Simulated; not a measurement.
# CsCdBr3, a composed functional: a self-consistent calculation at fixed positions

Program: an electronic-structure code (development build), plane waves with its own PAW datasets. The cell is a known structure type with other elements put in, then strained and with its atoms displaced. It was generated, and needn't be a real material.

## Input

Lengths are in Å, energies in eV and positions fractional. Keys for the starting density, mixing and convergence are left out.

```yaml
crystal:
  lattice:
    - [5.35355, 0.007478, 0.00793]
    - [0.007478, 5.371607, -0.018804]
    - [0.00793, -0.018804, 5.517343]
  atoms:
    - { symbol: Cs, position: [0.983629, 0.983075, 0.033722] }
    - { symbol: Cd, position: [0.496662, 0.519413, 0.490761] }
    - { symbol: Br, position: [0.995418, 0.493035, 0.496033] }
    - { symbol: Br, position: [0.484189, 0.032495, 0.500162] }
    - { symbol: Br, position: [0.508777, 0.492158, 0.007499] }
kpoints:
  mp_grid: { grid: [4, 4, 3], shift: [0.5, 0.0, 0.0] }
magnetization:
  spin_polarized: false
scf:
  occupations: { method: fermi_dirac }
  lower_state_search: "off"
hamiltonian:
  pseudopotentials: { kind: paw }
  xc: { exchange: { b88: 0.29, slater: 0.71 }, correlation: lyp }
basis:
  ecutwfc: 420
```

## Result

- Free energy: -21721.7321 eV per cell, -4344.3464 eV per atom (its zero depends on the PAW datasets)
- Energy extrapolated to zero smearing: -21721.7317 eV per cell
- Valence electrons: 50
- k-points at the start of the run: 24
- Spin: not polarised

Electrons near each atom are the smooth valence density's integral over a sphere (radii in Å: Cs 1.40, Cd 1.40, Br 1.40). The spheres may overlap, only waves up to 11 Å⁻¹ are summed, and the values aren't ionic charges.

| Atom | Electrons |
|---|---|
| Cs 1 | 6.65 |
| Cd 2 | 18.69 |
| Br 3 | 6.09 |
| Br 4 | 6.09 |
| Br 5 | 6.07 |

Long-wave Fourier components of the smooth valence density, as its integral over the cell times exp(-iG·r), in electrons:

| h k l | d, Å | Re | Im |
|---|---|---|---|
| 0 0 1 | 5.517 | -16.7 | -2.71 |
| 0 1 0 | 5.372 | -16.5 | 1.16 |
| 1 0 0 | 5.354 | -16.5 | 0.19 |
| 0 1 -1 | 3.862 | 15.3 | -0.85 |
| 1 0 1 | 3.848 | 15.5 | 1.34 |
| 1 0 -1 | 3.837 | 15.3 | 1.22 |
| 0 1 1 | 3.836 | 15.6 | -0.33 |
| 1 1 0 | 3.797 | 15.4 | -0.53 |
| 1 -1 0 | 3.787 | 15.5 | 0.58 |
| 1 -1 1 | 3.132 | -1.25 | -2.95 |
| 1 1 -1 | 3.132 | -1.40 | 3.46 |
| 1 1 1 | 3.124 | -1.33 | 0.38 |
| 1 -1 -1 | 3.112 | -1.53 | 0.13 |
| 0 0 2 | 2.759 | 22.0 | 0.35 |

This state isn't known to be the ground state.
